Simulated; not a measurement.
# NdB6, PBE: a self-consistent calculation at fixed positions

Program: an electronic-structure code (development build), plane waves with its own PAW datasets. The cell is strained, with displaced atoms. It was generated, and needn't be a real material.

## Input

Lengths are in Å, energies in eV and positions fractional. Keys for the starting density, mixing and convergence are left out.

```yaml
crystal:
  lattice:
    - [4.242587, -0.002523, 0.0429]
    - [-0.002523, 4.159396, 0.014095]
    - [0.0429, 0.014095, 4.124516]
  atoms:
    - { symbol: Nd, position: [0.020016, 0.971268, 0.999684] }
    - { symbol: B, position: [0.16701, 0.550448, 0.531059] }
    - { symbol: B, position: [0.517146, 0.151324, 0.539655] }
    - { symbol: B, position: [0.805018, 0.513964, 0.529257] }
    - { symbol: B, position: [0.530582, 0.815218, 0.484213] }
    - { symbol: B, position: [0.523023, 0.493731, 0.203933] }
    - { symbol: B, position: [0.493164, 0.510734, 0.82033] }
kpoints:
  mp_grid: { grid: [4, 4, 5], shift: [0.5, 0.5, 0.0] }
magnetization:
  spin_polarized: true
scf:
  occupations: { method: fermi_dirac }
hamiltonian:
  pseudopotentials: { kind: paw }
  xc: pbe
basis:
  ecutwfc: 420
```

## Result

- Free energy: -8267.7671 eV per cell, -1181.1096 eV per atom (its zero depends on the PAW datasets)
- Energy extrapolated to zero smearing: -8267.7047 eV per cell
- Valence electrons: 32
- k-points at the start of the run: 40
- Spin: collinear
- Total spin moment of the cell: about 3.3 μB

Electrons near each atom are the smooth valence density's integral over a sphere (radii in Å: Nd 1.40, B 1.15). The spheres may overlap, only waves up to 11 Å⁻¹ are summed, and the values aren't ionic charges. The spin moments are the program's own, from other spheres that don't overlap.

| Atom | Electrons | Spin moment, μB |
|---|---|---|
| Nd 1 | 11.53 | 3.18 |
| B 2 | 3.24 | 0.00 |
| B 3 | 3.35 | 0.00 |
| B 4 | 3.58 | 0.00 |
| B 5 | 3.74 | 0.00 |
| B 6 | 3.32 | 0.00 |
| B 7 | 3.43 | -0.01 |

Long-wave Fourier components of the smooth valence density, as the integral over the cell of the density times exp(-iG·r), in electrons:

| h k l | d, Å | Re | Im |
|---|---|---|---|
| 1 0 0 | 4.242 | 2.67 | -0.17 |
| 0 1 0 | 4.159 | 2.91 | 2.75 |
| 0 0 1 | 4.124 | 2.53 | 0.98 |
| 1 0 1 | 2.988 | 7.24 | -1.26 |
| 1 -1 0 | 2.972 | 6.25 | -2.17 |
| 1 1 0 | 2.968 | 6.80 | 0.31 |
| 0 1 1 | 2.938 | 6.65 | 0.14 |
| 1 0 -1 | 2.927 | 6.58 | -1.45 |
| 0 1 -1 | 2.918 | 6.32 | 0.71 |
| 1 1 1 | 2.431 | 6.92 | -0.01 |
| 1 -1 1 | 2.422 | 7.24 | -1.78 |
| 1 -1 -1 | 2.400 | 6.97 | -1.06 |
| 1 1 -1 | 2.387 | 7.43 | 0.41 |
| 2 0 0 | 2.121 | 5.37 | -1.63 |

This state isn't known to be the ground state. An open f shell has many self-consistent states, and a run often ends in a higher one.
